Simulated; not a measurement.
# In2Se2, PBE: a self-consistent calculation at fixed positions

Program: an electronic-structure code (development build), plane waves with its own PAW datasets. The cell is a known structure type with other elements put in, then strained and with its atoms displaced. It was generated, and needn't be a real material.

## Input

Lengths are in Å, energies in eV and positions fractional. Keys for the starting density, mixing and convergence are left out.

```yaml
crystal:
  lattice:
    - [0.0339, 0.028079, 4.499771]
    - [3.317945, -4.444811, 2.246737]
    - [3.159797, 4.354459, -2.201432]
  atoms:
    - { symbol: In, position: [0.741254, 0.754702, 0.220238] }
    - { symbol: In, position: [0.310264, 0.178242, 0.755318] }
    - { symbol: Se, position: [0.951628, 0.156859, 0.121741] }
    - { symbol: Se, position: [0.992062, 0.80327, 0.791316] }
kpoints:
  mp_grid: { grid: [5, 4, 4], shift: [0.0, 0.5, 0.0] }
magnetization:
  spin_polarized: false
scf:
  occupations: { method: methfessel_paxton, width: 0.2677 }
  lower_state_search: "off"
hamiltonian:
  pseudopotentials: { kind: paw }
  xc: pbe
basis:
  ecutwfc: 420
```

## Result

- Free energy: -22133.8320 eV per cell, -5533.4580 eV per atom (its zero depends on the PAW datasets)
- Energy extrapolated to zero smearing: -22133.8344 eV per cell
- Valence electrons: 58
- k-points at the start of the run: 40
- Spin: not polarised

Electrons near each atom are the smooth valence density's integral over a sphere (radii in Å: In 1.40, Se 1.40). The spheres may overlap, only waves up to 11 Å⁻¹ are summed, and the values aren't ionic charges.

| Atom | Electrons |
|---|---|
| In 1 | 11.28 |
| In 2 | 11.31 |
| Se 3 | 15.11 |
| Se 4 | 15.10 |

Long-wave Fourier components of the smooth valence density, as its integral over the cell times exp(-iG·r), in electrons:

| h k l | d, Å | Re | Im |
|---|---|---|---|
| 0 1 0 | 5.292 | 17.2 | 2.57 |
| 0 0 1 | 5.152 | 15.8 | 4.01 |
| 0 1 -1 | 4.412 | 7.79 | -6.29 |
| 1 0 0 | 4.029 | 20.8 | 5.06 |
| 1 1 -1 | 3.988 | 22.7 | 0.82 |
| 1 1 0 | 3.721 | -4.73 | 3.15 |
| 1 0 -1 | 3.670 | -7.40 | 3.22 |
| 0 1 1 | 3.238 | 3.48 | -0.42 |
| 1 -1 0 | 2.858 | 19.0 | -4.35 |
| 1 2 -1 | 2.853 | 23.5 | 4.05 |
| 1 0 1 | 2.836 | 25.1 | 4.47 |
| 1 1 -2 | 2.786 | 22.9 | -3.75 |
| 0 2 -1 | 2.707 | 0.45 | -2.76 |
| 0 1 -2 | 2.650 | 4.33 | -4.94 |

This state isn't known to be the ground state.
